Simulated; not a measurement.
# Os2Si2La, PBEsol +U with spin-orbit coupling: a self-consistent calculation at fixed positions

Program: an electronic-structure code (development build), plane waves with its own PAW datasets. The cell is strained, with displaced atoms. It was generated, and needn't be a real material.

## Input

Lengths are in Å, energies in eV and positions fractional. Keys for the starting density, mixing and convergence are left out.

```yaml
crystal:
  lattice:
    - [0.047274, 4.205295, 0.016069]
    - [4.134227, 0.047274, -0.07111]
    - [2.175932, 2.107036, -4.888972]
  atoms:
    - { symbol: Os, position: [0.743226, 0.285233, 0.520802] }
    - { symbol: Os, position: [0.300817, 0.738193, 0.506486] }
    - { symbol: Si, position: [0.377348, 0.333331, 0.256292] }
    - { symbol: Si, position: [0.620153, 0.634839, 0.763767] }
    - { symbol: La, position: [0.025498, 0.970382, 0.999475] }
kpoints:
  mp_grid: { grid: [5, 5, 4], shift: [0.5, 0.0, 0.0] }
magnetization:
  noncollinear: true
  spin_orbit: true
scf:
  occupations: { method: fermi_dirac, width: 0.0893 }
hamiltonian:
  pseudopotentials: { kind: paw_fr }
  xc: pbesol
  hubbard:
    projectors: all-electron-ortho-atomic
    sites: [{ species: Os, l: d, u_eff: 4.44 }]
basis:
  ecutwfc: 420
```

## Result

- Free energy: -29962.8574 eV per cell, -5992.5715 eV per atom (its zero depends on the PAW datasets)
- Energy extrapolated to zero smearing: -29962.8244 eV per cell
- Valence electrons: 51
- k-points at the start of the run: 51
- Spin: spinor wavefunctions, with every site's spin moment under 0.01 μB

Electrons near each atom are the smooth valence density's integral over a sphere (radii in Å: Os 1.40, Si 1.40, La 1.40). The spheres may overlap, only waves up to 11 Å⁻¹ are summed, and the values aren't ionic charges.

| Atom | Electrons |
|---|---|
| Os 1 | 15.25 |
| Os 2 | 15.31 |
| Si 3 | 4.02 |
| Si 4 | 4.19 |
| La 5 | 8.33 |

Eigenvalues of the Hubbard occupation matrices (spin and orbital together):

- Os 1 5d: 0.60 0.60 0.67 0.67 0.73 0.73 0.82 0.82 0.83 0.83
- Os 2 5d: 0.60 0.60 0.69 0.69 0.73 0.73 0.81 0.81 0.84 0.84

Long-wave Fourier components of the smooth valence density, as its integral over the cell times exp(-iG·r), in electrons:

| h k l | d, Å | Re | Im |
|---|---|---|---|
| 0 0 1 | 4.859 | -18.2 | 2.23 |
| 1 0 0 | 3.871 | -1.05 | -0.39 |
| 0 1 1 | 3.851 | 6.88 | 0.28 |
| 1 0 1 | 3.847 | 6.06 | -1.44 |
| 0 1 0 | 3.755 | 0.20 | 1.10 |
| 1 1 1 | 2.981 | -11.4 | 5.65 |
| 1 -1 0 | 2.914 | -11.3 | -0.39 |
| 0 1 2 | 2.594 | 0.12 | 1.47 |
| 1 0 -1 | 2.576 | 7.22 | -0.59 |
| 1 1 2 | 2.563 | 17.1 | -5.62 |
| 1 0 2 | 2.556 | 2.37 | -0.12 |
| 1 -1 -1 | 2.533 | 16.8 | -0.66 |
| 1 1 0 | 2.520 | 17.2 | -3.13 |
| 0 1 -1 | 2.507 | 5.10 | 0.69 |

This state isn't known to be the ground state.
